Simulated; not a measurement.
# Ho2Sb2, PBE +U: a self-consistent calculation at fixed positions

Program: an electronic-structure code (development build), plane waves with its own PAW datasets. The cell is a known structure type with other elements put in, at an estimated volume. It was generated, and needn't be a real material.

## Input

Lengths are in Å, energies in eV and positions fractional. Keys for the starting density, mixing and convergence are left out.

```yaml
crystal:
  lattice:
    - [3.07753, 3.07753, 6.15506]
    - [-3.07753, 3.07753, 0.0]
    - [3.07753, 3.07753, 0.0]
  atoms:
    - { symbol: Ho, position: [0.0, 0.0, 0.0], spin: 4.0 }
    - { symbol: Ho, position: [0.5, 0.5, 0.0], spin: 4.0 }
    - { symbol: Sb, position: [0.0, 0.5, 0.5] }
    - { symbol: Sb, position: [0.5, 0.0, 0.5] }
kpoints:
  mp_grid: { grid: [3, 4, 5], shift: [0.0, 0.0, 0.5] }
magnetization:
  spin_polarized: true
scf:
  occupations: { method: fermi_dirac, width: 0.0836 }
hamiltonian:
  pseudopotentials: { kind: paw }
  xc: pbe
  hubbard:
    sites: [{ species: Ho, l: f, u_eff: 5.55 }]
    projectors: all-electron-ortho-atomic
basis:
  ecutwfc: 420
```

## Result

- Free energy: -35610.5313 eV per cell, -8902.6328 eV per atom (its zero depends on the PAW datasets)
- Energy extrapolated to zero smearing: -35610.5209 eV per cell
- Valence electrons: 72
- k-points at the start of the run: 24
- Spin: collinear
- Total spin moment of the cell: about 8.0 μB

Electrons near each atom are the smooth valence density's integral over a sphere (radii in Å: Ho 1.40, Sb 1.40). The spheres may overlap, only waves up to 11 Å⁻¹ are summed, and the values aren't ionic charges. The spin moments are the program's own, from other spheres that don't overlap.

| Atom | Electrons | Spin moment, μB |
|---|---|---|
| Ho 1 | 18.73 | 4.01 |
| Ho 2 | 18.73 | 4.01 |
| Sb 3 | 13.34 | -0.04 |
| Sb 4 | 13.34 | -0.04 |

Long-wave Fourier components of the smooth valence density, as its integral over the cell times exp(-iG·r), in electrons:

| h k l | d, Å | Re | Im |
|---|---|---|---|
| 0 0 1 | 3.554 | 9.32 | 0.00 |
| 1 1 0 | 3.554 | 9.30 | 0.00 |
| 1 -1 0 | 3.554 | 9.30 | 0.00 |
| 2 0 1 | 3.554 | 9.31 | 0.00 |
| 1 1 1 | 3.078 | 45.3 | 0.00 |
| 1 -1 1 | 3.078 | 45.3 | 0.00 |
| 2 0 0 | 3.078 | 45.3 | 0.00 |
| 0 2 0 | 2.176 | 33.2 | 0.00 |
| 1 1 -1 | 2.176 | 33.2 | 0.00 |
| 1 -1 -1 | 2.176 | 33.2 | 0.00 |
| 2 0 2 | 2.176 | 33.2 | 0.00 |
| 3 1 1 | 2.176 | 33.2 | 0.00 |
| 3 -1 1 | 2.176 | 33.2 | 0.00 |
| 0 2 1 | 1.856 | 6.36 | 0.00 |

A later search on this cell and these settings reached a state 1.5 meV per atom lower, so the state above isn't the ground state. An open f shell has many self-consistent states, and a run often ends in a higher one.
